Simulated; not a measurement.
# TlPd2, PBEsol +U with spin-orbit coupling: a self-consistent calculation at fixed positions

Program: an electronic-structure code (development build), plane waves with its own PAW datasets. The cell is a crystal's, with a point defect. It was generated, and needn't be a real material.

## Input

Lengths are in Å, energies in eV and positions fractional. Keys for the starting density, mixing and convergence are left out.

```yaml
crystal:
  lattice:
    - [-0.007328, 4.034916, -0.051142]
    - [4.312271, -0.007328, 0.114368]
    - [2.049069, 2.060032, -3.645694]
  atoms:
    - { symbol: Tl, position: [0.005671, 0.009995, 0.001623] }
    - { symbol: Pd, position: [0.757906, 0.259458, 0.493005], spin: 1, spin_axis: [0.43953, 0.44188, -0.78202] }
    - { symbol: Pd, position: [0.492271, 0.508307, 0.005707], spin: 1, spin_axis: [0.43953, 0.44188, -0.78202] }
kpoints:
  mp_grid: { grid: [5, 5, 5], shift: [0.5, 0.0, 0.0] }
magnetization:
  noncollinear: true
  spin_orbit: true
scf:
  occupations: { method: fermi_dirac }
hamiltonian:
  pseudopotentials: { kind: paw_fr }
  xc: pbesol
  hubbard:
    projectors: all-electron-ortho-atomic
    sites: [{ species: Pd, l: d, u_eff: 3.89 }]
basis:
  ecutwfc: 420
```

## Result

- Free energy: -25145.8857 eV per cell, -8381.9619 eV per atom (its zero depends on the PAW datasets)
- Energy extrapolated to zero smearing: -25145.8651 eV per cell
- Valence electrons: 49
- k-points at the start of the run: 125
- Spin: spinor wavefunctions, with every site's spin moment under 0.01 μB

Electrons near each atom are the smooth valence density's integral over a sphere (radii in Å: Tl 1.40, Pd 1.40). The spheres may overlap, only waves up to 11 Å⁻¹ are summed, and the values aren't ionic charges.

| Atom | Electrons |
|---|---|
| Tl 1 | 11.29 |
| Pd 2 | 17.36 |
| Pd 3 | 17.24 |

Eigenvalues of the Hubbard occupation matrices (spin and orbital together):

- Pd 2 4d: 0.93 0.93 0.94 0.94 0.96 0.96 0.98 0.98 0.98 0.98
- Pd 3 4d: 0.93 0.93 0.96 0.96 0.96 0.96 0.97 0.97 0.97 0.97

Long-wave Fourier components of the smooth valence density, as its integral over the cell times exp(-iG·r), in electrons:

| h k l | d, Å | Re | Im |
|---|---|---|---|
| 0 1 0 | 3.807 | -5.95 | -13.4 |
| 0 0 1 | 3.672 | 8.25 | -1.15 |
| 0 1 1 | 3.630 | -4.89 | 13.9 |
| 1 0 1 | 3.574 | -5.17 | -13.7 |
| 1 0 0 | 3.499 | -4.43 | 12.1 |
| 1 -1 0 | 2.948 | 6.65 | 1.24 |
| 1 1 1 | 2.941 | 6.67 | -0.44 |
| 1 -1 1 | 2.364 | 23.6 | 1.18 |
| 1 1 0 | 2.317 | 23.0 | -1.49 |
| 1 1 2 | 2.275 | 22.5 | -1.42 |
| 1 -1 -1 | 2.239 | 22.0 | 1.06 |
| 0 1 -1 | 2.180 | -3.08 | 8.22 |
| 0 2 1 | 2.154 | 20.7 | -2.36 |
| 1 0 2 | 2.117 | -4.15 | 7.98 |

This state isn't known to be the ground state.
